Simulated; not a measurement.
# Ni2BiCuF8, a composed functional: a self-consistent calculation at fixed positions

Program: an electronic-structure code (development build), plane waves with its own PAW datasets. The cell is disordered. It was generated, and needn't be a real material.

## Input

Lengths are in Å, energies in eV and positions fractional. Keys for the starting density, mixing and convergence are left out.

```yaml
crystal:
  lattice:
    - [5.574887, 0.439842, 1.318234]
    - [1.204354, 6.444585, 0.96603]
    - [-1.496104, 0.335718, 5.205231]
  atoms:
    - { symbol: Ni, position: [0.314672, 0.730148, 0.823681] }
    - { symbol: Ni, position: [0.933686, 0.07088, 0.434055] }
    - { symbol: Bi, position: [0.102206, 0.573499, 0.345497] }
    - { symbol: Cu, position: [0.063874, 0.245338, 0.909427] }
    - { symbol: F, position: [0.4561, 0.274425, 0.15327] }
    - { symbol: F, position: [0.661376, 0.875735, 0.156402] }
    - { symbol: F, position: [0.658794, 0.560741, 0.513301] }
    - { symbol: F, position: [0.446542, 0.332409, 0.731583] }
    - { symbol: F, position: [0.344647, 0.150942, 0.490932] }
    - { symbol: F, position: [0.875412, 0.927431, 0.8832] }
    - { symbol: F, position: [0.764042, 0.612549, 0.961573] }
    - { symbol: F, position: [0.615194, 0.87387, 0.526362] }
kpoints:
  mp_grid: { grid: [4, 3, 4], shift: [0.0, 0.0, 0.0] }
magnetization:
  spin_polarized: false
scf:
  occupations: { method: tetrahedron }
  lower_state_search: "off"
hamiltonian:
  pseudopotentials: { kind: paw }
  xc: { exchange: { rpw86: 0.86, pbe: 0.14 }, correlation: pbe }
basis:
  ecutwfc: 420
```

## Result

- Free energy: -37339.4120 eV per cell, -3111.6177 eV per atom (its zero depends on the PAW datasets)
- Valence electrons: 126
- k-points at the start of the run: 26
- Spin: not polarised

Electrons near each atom are the smooth valence density's integral over a sphere (radii in Å: Ni 1.38, Bi 1.40, Cu 1.40, F 0.96). The spheres may overlap, only waves up to 11 Å⁻¹ are summed, and the values aren't ionic charges.

| Atom | Electrons |
|---|---|
| Ni 1 | 16.66 |
| Ni 2 | 16.69 |
| Bi 3 | 12.30 |
| Cu 4 | 17.72 |
| F 5 | 6.50 |
| F 6 | 6.46 |
| F 7 | 6.50 |
| F 8 | 6.49 |
| F 9 | 6.48 |
| F 10 | 6.49 |
| F 11 | 6.53 |
| F 12 | 6.44 |

Long-wave Fourier components of the smooth valence density, as its integral over the cell times exp(-iG·r), in electrons:

| h k l | d, Å | Re | Im |
|---|---|---|---|
| 0 1 0 | 6.262 | 6.00 | -1.42 |
| 1 0 0 | 5.486 | 10.6 | -4.75 |
| 0 0 1 | 5.343 | -1.24 | 10.5 |
| 1 1 0 | 4.903 | 0.02 | -1.79 |
| 0 1 1 | 4.454 | -12.0 | -2.36 |
| 1 0 -1 | 4.013 | -9.30 | -1.00 |
| 0 1 -1 | 3.763 | -4.44 | 3.27 |
| 1 1 1 | 3.710 | 10.6 | 4.96 |
| 1 0 1 | 3.666 | 15.5 | -11.3 |
| 1 -1 0 | 3.631 | 18.3 | 24.4 |
| 1 1 -1 | 3.522 | -21.0 | -21.1 |
| 1 -1 -1 | 3.251 | 3.78 | 2.96 |
| 1 2 0 | 3.147 | 4.56 | 9.22 |
| 0 2 0 | 3.131 | -16.1 | -14.1 |

This state isn't known to be the ground state.
